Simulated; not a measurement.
# Sc5Pd4Si6, r2SCAN: a self-consistent calculation at fixed positions

Program: an electronic-structure code (development build), plane waves with its own PAW datasets. The cell is strained, with displaced atoms. It was generated, and needn't be a real material.

## Input

Lengths are in Å, energies in eV and positions fractional. Keys for the starting density, mixing and convergence are left out.

```yaml
crystal:
  lattice:
    - [-1.836255, 4.672017, 6.367351]
    - [3.863394, 0.007502, 0.052293]
    - [1.854099, 4.735984, -6.407944]
  atoms:
    - { symbol: Sc, position: [0.997948, 0.992666, 0.993121] }
    - { symbol: Sc, position: [0.27161, 0.297445, 0.719559] }
    - { symbol: Sc, position: [0.705481, 0.702112, 0.247414] }
    - { symbol: Sc, position: [0.686899, 0.484398, 0.656975] }
    - { symbol: Sc, position: [0.32915, 0.511717, 0.322354] }
    - { symbol: Pd, position: [0.43126, 0.174336, 0.085496] }
    - { symbol: Pd, position: [0.916679, 0.222532, 0.560942] }
    - { symbol: Pd, position: [0.558611, 0.813382, 0.912305] }
    - { symbol: Pd, position: [0.105161, 0.825124, 0.431154] }
    - { symbol: Si, position: [0.722086, 0.324102, 0.001108] }
    - { symbol: Si, position: [0.985093, 0.363627, 0.269894] }
    - { symbol: Si, position: [0.299442, 0.680867, 0.980493] }
    - { symbol: Si, position: [0.02874, 0.693556, 0.739559] }
    - { symbol: Si, position: [0.415044, 0.896006, 0.597815] }
    - { symbol: Si, position: [0.58451, 0.080465, 0.39984] }
kpoints:
  mp_grid: { grid: [3, 5, 3], shift: [0.0, 0.5, 0.0] }
magnetization:
  spin_polarized: false
scf:
  occupations: { method: fermi_dirac }
  lower_state_search: "off"
hamiltonian:
  pseudopotentials: { kind: paw }
  xc: r2scan
basis:
  ecutwfc: 500
```

## Result

- Free energy: -42493.1719 eV per cell, -2832.8781 eV per atom (its zero depends on the PAW datasets)
- Energy extrapolated to zero smearing: -42493.1115 eV per cell
- Valence electrons: 151
- k-points at the start of the run: 23
- Spin: not polarised

Electrons near each atom are the smooth valence density's integral over a sphere (radii in Å: Sc 1.40, Pd 1.40, Si 1.40). The spheres may overlap, only waves up to 11 Å⁻¹ are summed, and the values aren't ionic charges.

| Atom | Electrons |
|---|---|
| Sc 1 | 9.45 |
| Sc 2 | 9.86 |
| Sc 3 | 9.82 |
| Sc 4 | 9.70 |
| Sc 5 | 9.72 |
| Pd 6 | 17.94 |
| Pd 7 | 17.68 |
| Pd 8 | 17.96 |
| Pd 9 | 17.72 |
| Si 10 | 3.88 |
| Si 11 | 3.77 |
| Si 12 | 4.26 |
| Si 13 | 3.78 |
| Si 14 | 3.88 |
| Si 15 | 3.85 |

Long-wave Fourier components of the smooth valence density, as its integral over the cell times exp(-iG·r), in electrons:

| h k l | d, Å | Re | Im |
|---|---|---|---|
| 0 0 1 | 7.617 | -3.20 | -0.60 |
| 1 0 0 | 7.554 | -6.57 | -2.82 |
| 1 0 -1 | 6.412 | -27.1 | -0.50 |
| 1 0 1 | 4.704 | -39.1 | 3.49 |
| 1 0 -2 | 3.905 | 2.82 | -0.15 |
| 2 0 -1 | 3.879 | 12.2 | 2.05 |
| 0 0 2 | 3.809 | 17.8 | -1.66 |
| 2 0 0 | 3.777 | 15.5 | -0.92 |
| 0 1 0 | 3.726 | 7.50 | -0.09 |
| 1 -1 -1 | 3.671 | 20.5 | 1.67 |
| 0 1 1 | 3.578 | 21.4 | 2.59 |
| 1 -1 0 | 3.568 | 10.8 | -0.04 |
| 2 0 -2 | 3.206 | 6.56 | -1.98 |
| 0 1 -1 | 3.156 | 4.52 | 4.13 |

This state isn't known to be the ground state.
